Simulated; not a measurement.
# S4GaInCd, PBE: a self-consistent calculation at fixed positions

Program: an electronic-structure code (development build), plane waves with its own PAW datasets. The cell is strained, with displaced atoms. It was generated, and needn't be a real material.

## Input

Lengths are in Å, energies in eV and positions fractional. Keys for the starting density, mixing and convergence are left out.

```yaml
crystal:
  lattice:
    - [3.851356, -0.03533, -0.0197]
    - [-1.956275, 3.46554, -0.04841]
    - [-0.06403, -0.218659, 12.735645]
  atoms:
    - { symbol: S, position: [0.99382, 0.98332, 0.342695] }
    - { symbol: S, position: [0.335397, 0.661968, 0.103537] }
    - { symbol: Ga, position: [0.332858, 0.671605, 0.284216] }
    - { symbol: In, position: [0.316095, 0.643634, 0.799792] }
    - { symbol: Cd, position: [0.009384, 0.016533, 0.541365] }
    - { symbol: S, position: [0.685958, 0.350167, 0.922248] }
    - { symbol: S, position: [0.335639, 0.655168, 0.613008] }
kpoints:
  mp_grid: { grid: [5, 5, 2], shift: [0.5, 0.5, 0.0] }
magnetization:
  spin_polarized: false
scf:
  occupations: { method: fermi_dirac }
  lower_state_search: "off"
hamiltonian:
  pseudopotentials: { kind: paw }
  xc: pbe
basis:
  ecutwfc: 420
```

## Result

- Free energy: -21244.5653 eV per cell, -3034.9379 eV per atom (its zero depends on the PAW datasets)
- Energy extrapolated to zero smearing: -21244.5187 eV per cell
- Valence electrons: 70
- k-points at the start of the run: 26
- Spin: not polarised

Electrons near each atom are the smooth valence density's integral over a sphere (radii in Å: S 1.32, Ga 1.40, In 1.40, Cd 1.40). The spheres may overlap, only waves up to 11 Å⁻¹ are summed, and the values aren't ionic charges.

| Atom | Electrons |
|---|---|
| S 1 | 5.41 |
| S 2 | 5.04 |
| Ga 3 | 12.14 |
| In 4 | 11.40 |
| Cd 5 | 18.91 |
| S 6 | 5.03 |
| S 7 | 5.56 |

Long-wave Fourier components of the smooth valence density, as its integral over the cell times exp(-iG·r), in electrons:

| h k l | d, Å | Re | Im |
|---|---|---|---|
| 0 0 1 | 12.730 | -15.4 | 2.65 |
| 0 0 2 | 6.365 | -1.08 | 1.26 |
| 0 0 3 | 4.243 | -8.10 | 16.9 |
| 0 1 0 | 3.446 | 2.62 | 16.7 |
| 1 -1 0 | 3.388 | 4.33 | 18.8 |
| 0 1 -1 | 3.355 | -21.4 | -0.27 |
| 1 0 0 | 3.336 | 5.06 | -19.0 |
| 0 1 1 | 3.298 | -13.6 | -0.97 |
| 1 -1 1 | 3.280 | -15.2 | -0.66 |
| 1 -1 -1 | 3.268 | -18.6 | -3.95 |
| 1 0 -1 | 3.247 | -14.4 | 0.61 |
| 1 0 1 | 3.207 | -18.0 | 4.53 |
| 0 0 4 | 3.182 | 6.96 | -28.3 |
| 0 1 -2 | 3.075 | 18.7 | -6.54 |

This state isn't known to be the ground state.
